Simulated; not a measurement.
# CoGa, PBE +U with spin-orbit coupling: a self-consistent calculation at fixed positions

Program: an electronic-structure code (development build), plane waves with its own PAW datasets. The cell matches entry 1540151 of the Crystallography Open Database, at 1.034 times its volume per atom.

## Input

Lengths are in Å, energies in eV and positions fractional. Keys for the starting density, mixing and convergence are left out.

```yaml
crystal:
  lattice:
    - [2.910232, 0.0, 0.0]
    - [0.0, 2.910232, 0.0]
    - [0.0, 0.0, 2.910232]
  atoms:
    - { symbol: Co, position: [0.0, 0.0, 0.0], spin: 3, spin_axis: [1.0, 0.0, 0.0] }
    - { symbol: Ga, position: [0.5, 0.5, 0.5] }
kpoints:
  mp_grid: { grid: [6, 6, 6], shift: [0.0, 0.0, 0.0] }
magnetization:
  noncollinear: true
  spin_orbit: true
scf:
  occupations: { method: fermi_dirac }
hamiltonian:
  pseudopotentials: { kind: paw_fr }
  xc: pbe
  hubbard:
    sites: [{ species: Co, l: d, u_eff: 2.51 }]
    projectors: all-electron-ortho-atomic
basis:
  ecutwfc: 420
```

## Result

- Free energy: -8908.1774 eV per cell, -4454.0887 eV per atom (its zero depends on the PAW datasets)
- Energy extrapolated to zero smearing: -8908.1639 eV per cell
- Valence electrons: 30
- k-points at the start of the run: 40
- Spin: spinor wavefunctions
- Total spin moment of the cell: about (0.5, 0.0, 0.0) μB

Electrons near each atom are the smooth valence density's integral over a sphere (radii in Å: Co 1.39, Ga 1.40). The spheres may overlap, only waves up to 11 Å⁻¹ are summed, and the values aren't ionic charges. The spin moments are the program's own, under a smooth weight round each atom that overlaps its neighbours', so an atom can show some of a neighbour's spin and they needn't add up to the total.

| Atom | Electrons | Spin moment (x, y, z), μB |
|---|---|---|
| Co 1 | 16.75 | 0.61, 0.00, 0.00 |
| Ga 2 | 12.21 | -0.05, 0.00, 0.00 |

Eigenvalues of the Hubbard occupation matrices (spin and orbital together):

- Co 1 3d: 0.56 0.56 0.86 0.86 0.86 0.87 0.87 0.87 0.89 0.89

Long-wave Fourier components of the smooth valence density, as its integral over the cell times exp(-iG·r), in electrons:

| h k l | d, Å | Re | Im |
|---|---|---|---|
| 0 0 1 | 2.910 | 3.55 | 0.00 |
| 0 1 0 | 2.910 | 3.55 | 0.00 |
| 1 0 0 | 2.910 | 3.55 | 0.00 |
| 0 1 1 | 2.058 | 16.9 | 0.00 |
| 0 1 -1 | 2.058 | 16.9 | 0.00 |
| 1 0 1 | 2.058 | 16.9 | 0.00 |
| 1 0 -1 | 2.058 | 16.9 | 0.00 |
| 1 1 0 | 2.058 | 16.9 | 0.00 |
| 1 -1 0 | 2.058 | 16.9 | 0.00 |
| 1 1 1 | 1.680 | 2.14 | 0.00 |
| 1 1 -1 | 1.680 | 2.14 | 0.00 |
| 1 -1 1 | 1.680 | 2.14 | 0.00 |
| 1 -1 -1 | 1.680 | 2.14 | 0.00 |
| 0 0 2 | 1.455 | 12.0 | 0.00 |

This state isn't known to be the ground state.
